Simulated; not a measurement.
# As2Ca4Sb2, r2SCAN: a self-consistent calculation at fixed positions

Program: an electronic-structure code (development build), plane waves with its own PAW datasets. The cell is a known structure type with other elements put in, at an estimated volume. It was generated, and needn't be a real material.

## Input

Lengths are in Å, energies in eV and positions fractional. Keys for the starting density, mixing and convergence are left out.

```yaml
crystal:
  lattice:
    - [3.855261, 0.0, 0.0]
    - [1.92763, -9.722762, 0.0]
    - [0.0, 0.0, -5.295197]
  atoms:
    - { symbol: As, position: [0.04026, 0.91948, 0.75] }
    - { symbol: As, position: [0.95974, 0.08052, 0.25] }
    - { symbol: Ca, position: [0.21499, 0.57002, 0.75] }
    - { symbol: Ca, position: [0.78501, 0.42998, 0.25] }
    - { symbol: Sb, position: [0.80663, 0.38674, 0.75] }
    - { symbol: Sb, position: [0.19337, 0.61326, 0.25] }
    - { symbol: Ca, position: [0.39767, 0.20466, 0.75] }
    - { symbol: Ca, position: [0.60233, 0.79534, 0.25] }
kpoints:
  mp_grid: { grid: [5, 2, 4], shift: [0.0, 0.0, 0.5] }
magnetization:
  spin_polarized: false
scf:
  occupations: { method: fermi_dirac, width: 0.0767 }
  lower_state_search: "off"
hamiltonian:
  pseudopotentials: { kind: paw }
  xc: r2scan
basis:
  ecutwfc: 500
```

## Result

- Free energy: -30013.9408 eV per cell, -3751.7426 eV per atom (its zero depends on the PAW datasets)
- Energy extrapolated to zero smearing: -30013.9135 eV per cell
- Valence electrons: 100
- k-points at the start of the run: 12
- Spin: not polarised

Electrons near each atom are the smooth valence density's integral over a sphere (radii in Å: As 1.40, Ca 1.40, Sb 1.40). The spheres may overlap, only waves up to 11 Å⁻¹ are summed, and the values aren't ionic charges.

| Atom | Electrons |
|---|---|
| As 1 | 13.73 |
| As 2 | 13.73 |
| Ca 3 | 8.94 |
| Ca 4 | 8.94 |
| Sb 5 | 13.81 |
| Sb 6 | 13.81 |
| Ca 7 | 8.64 |
| Ca 8 | 8.64 |

Long-wave Fourier components of the smooth valence density, as its integral over the cell times exp(-iG·r), in electrons:

| h k l | d, Å | Re | Im |
|---|---|---|---|
| 0 1 0 | 9.723 | -8.02 | 0.00 |
| 0 2 0 | 4.861 | 14.1 | 0.00 |
| 0 1 1 | 4.650 | 11.5 | 0.00 |
| 0 1 -1 | 4.650 | -11.5 | 0.00 |
| 1 0 0 | 3.782 | 22.0 | 0.00 |
| 1 1 0 | 3.782 | 22.0 | 0.00 |
| 0 2 1 | 3.581 | -22.7 | 0.00 |
| 0 2 -1 | 3.581 | 22.7 | 0.00 |
| 1 2 0 | 3.313 | -5.02 | 0.00 |
| 1 -1 0 | 3.313 | -5.03 | 0.00 |
| 0 3 0 | 3.241 | -0.64 | 0.00 |
| 1 0 1 | 3.077 | 6.07 | 0.00 |
| 1 0 -1 | 3.077 | -6.07 | 0.00 |
| 1 1 1 | 3.077 | -6.07 | 0.00 |

This state isn't known to be the ground state.
